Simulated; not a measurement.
# Ag2Sc2O3F, a composed functional: a self-consistent calculation at fixed positions

Program: an electronic-structure code (development build), plane waves with its own PAW datasets. The cell is a crystal's, with a point defect. It was generated, and needn't be a real material.

## Input

Lengths are in Å, energies in eV and positions fractional. Keys for the starting density, mixing and convergence are left out.

```yaml
crystal:
  lattice:
    - [1.583586, 2.849762, -9.9e-05]
    - [-1.610828, 2.86549, 0.005402]
    - [-0.021073, 0.011729, 12.143115]
  atoms:
    - { symbol: Ag, position: [0.342122, 0.324063, 0.249328] }
    - { symbol: Ag, position: [0.649575, 0.67753, 0.74898] }
    - { symbol: Sc, position: [0.006619, 0.993506, 0.000788] }
    - { symbol: Sc, position: [0.993794, 0.006901, 0.497807] }
    - { symbol: O, position: [0.323088, 0.349383, 0.079791] }
    - { symbol: O, position: [0.666171, 0.651662, 0.58084] }
    - { symbol: O, position: [0.330397, 0.334193, 0.417545] }
    - { symbol: F, position: [0.655452, 0.68037, 0.915323] }
kpoints:
  mp_grid: { grid: [6, 6, 2], shift: [0.0, 0.5, 0.5] }
magnetization:
  spin_polarized: false
scf:
  occupations: { method: fermi_dirac }
  lower_state_search: "off"
hamiltonian:
  pseudopotentials: { kind: paw }
  xc: { exchange: r2scan, correlation: pbe }
total_charge: 1
basis:
  ecutwfc: 500
```

## Result

- Free energy: -22023.5425 eV per cell, -2752.9428 eV per atom (its zero depends on the PAW datasets)
- Energy extrapolated to zero smearing: -22023.5414 eV per cell
- Valence electrons: 84
- k-points at the start of the run: 36
- Spin: not polarised

Electrons near each atom are the smooth valence density's integral over a sphere (radii in Å: Ag 1.40, Sc 1.40, O 0.95, F 0.96). The spheres may overlap, only waves up to 11 Å⁻¹ are summed, and the values aren't ionic charges.

| Atom | Electrons |
|---|---|
| Ag 1 | 18.05 |
| Ag 2 | 18.07 |
| Sc 3 | 9.80 |
| Sc 4 | 9.89 |
| O 5 | 5.75 |
| O 6 | 5.74 |
| O 7 | 5.76 |
| F 8 | 6.84 |

Long-wave Fourier components of the smooth valence density, as its integral over the cell times exp(-iG·r), in electrons:

| h k l | d, Å | Re | Im |
|---|---|---|---|
| 0 0 1 | 12.143 | 0.62 | 0.36 |
| 0 0 2 | 6.072 | -3.48 | 0.76 |
| 0 0 3 | 4.048 | -0.04 | 0.38 |
| 0 0 4 | 3.036 | 29.4 | 1.12 |
| 1 1 0 | 2.857 | -8.68 | -1.18 |
| 0 1 0 | 2.800 | -8.37 | 1.08 |
| 1 1 1 | 2.783 | 28.0 | -0.05 |
| 1 1 -1 | 2.780 | -29.3 | -0.36 |
| 1 0 0 | 2.777 | -11.0 | 0.06 |
| 0 1 1 | 2.731 | -28.6 | 1.52 |
| 0 1 -1 | 2.726 | 28.4 | 1.64 |
| 1 0 -1 | 2.708 | 26.2 | 1.03 |
| 1 0 1 | 2.706 | -27.2 | -1.36 |
| 1 1 2 | 2.587 | 18.2 | -0.90 |

This state isn't known to be the ground state.
